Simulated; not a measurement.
# Ag3Ca3P3, r2SCAN: a self-consistent calculation at fixed positions

Program: an electronic-structure code (development build), plane waves with its own PAW datasets. The cell is a known structure type with other elements put in, at an estimated volume. It was generated, and needn't be a real material.

## Input

Lengths are in Å, energies in eV and positions fractional. Keys for the starting density, mixing and convergence are left out.

```yaml
crystal:
  lattice:
    - [7.022228, 0.0, 0.0]
    - [-3.511114, 6.081431, 0.0]
    - [0.0, 0.0, 4.162259]
  atoms:
    - { symbol: Ag, position: [0.2492, 0.0, 0.0] }
    - { symbol: Ag, position: [0.7508, 0.7508, 0.0] }
    - { symbol: Ag, position: [0.0, 0.2492, 0.0] }
    - { symbol: Ca, position: [0.5854, 0.0, 0.5] }
    - { symbol: Ca, position: [0.4146, 0.4146, 0.5] }
    - { symbol: Ca, position: [0.0, 0.5854, 0.5] }
    - { symbol: P, position: [0.3333, 0.6667, 0.0] }
    - { symbol: P, position: [0.6667, 0.3333, 0.0] }
    - { symbol: P, position: [0.0, 0.0, 0.5] }
kpoints:
  mp_grid: { grid: [3, 3, 4], shift: [0.0, 0.0, 0.0] }
magnetization:
  spin_polarized: false
scf:
  occupations: { method: fermi_dirac, width: 0.0169 }
  lower_state_search: "off"
hamiltonian:
  pseudopotentials: { kind: paw }
  xc: r2scan
basis:
  ecutwfc: 500
```

## Result

- Free energy: -30562.1740 eV per cell, -3395.7971 eV per atom (its zero depends on the PAW datasets)
- Energy extrapolated to zero smearing: -30562.1740 eV per cell
- Valence electrons: 102
- k-points at the start of the run: 12
- Spin: not polarised

Electrons near each atom are the smooth valence density's integral over a sphere (radii in Å: Ag 1.40, Ca 1.40, P 1.39). The spheres may overlap, only waves up to 11 Å⁻¹ are summed, and the values aren't ionic charges.

| Atom | Electrons |
|---|---|
| Ag 1 | 18.13 |
| Ag 2 | 18.13 |
| Ag 3 | 18.13 |
| Ca 4 | 8.49 |
| Ca 5 | 8.49 |
| Ca 6 | 8.49 |
| P 7 | 4.56 |
| P 8 | 4.56 |
| P 9 | 4.54 |

Long-wave Fourier components of the smooth valence density, as its integral over the cell times exp(-iG·r), in electrons:

| h k l | d, Å | Re | Im |
|---|---|---|---|
| 1 0 0 | 6.081 | 11.2 | 0.00 |
| 0 1 0 | 6.081 | 11.2 | 0.00 |
| 1 -1 0 | 6.081 | 11.2 | 0.00 |
| 0 0 1 | 4.162 | 27.5 | 0.00 |
| 1 1 0 | 3.511 | -14.3 | -15.8 |
| 2 -1 0 | 3.511 | -14.3 | 15.8 |
| 1 -2 0 | 3.511 | -14.3 | -15.8 |
| 1 0 1 | 3.435 | 13.6 | 0.00 |
| 1 0 -1 | 3.435 | 13.6 | 0.00 |
| 0 1 1 | 3.435 | 13.6 | 0.00 |
| 0 1 -1 | 3.435 | 13.6 | 0.00 |
| 1 -1 1 | 3.435 | 13.6 | 0.00 |
| 1 -1 -1 | 3.435 | 13.6 | 0.00 |
| 2 0 0 | 3.041 | -1.81 | 0.00 |

This state isn't known to be the ground state.
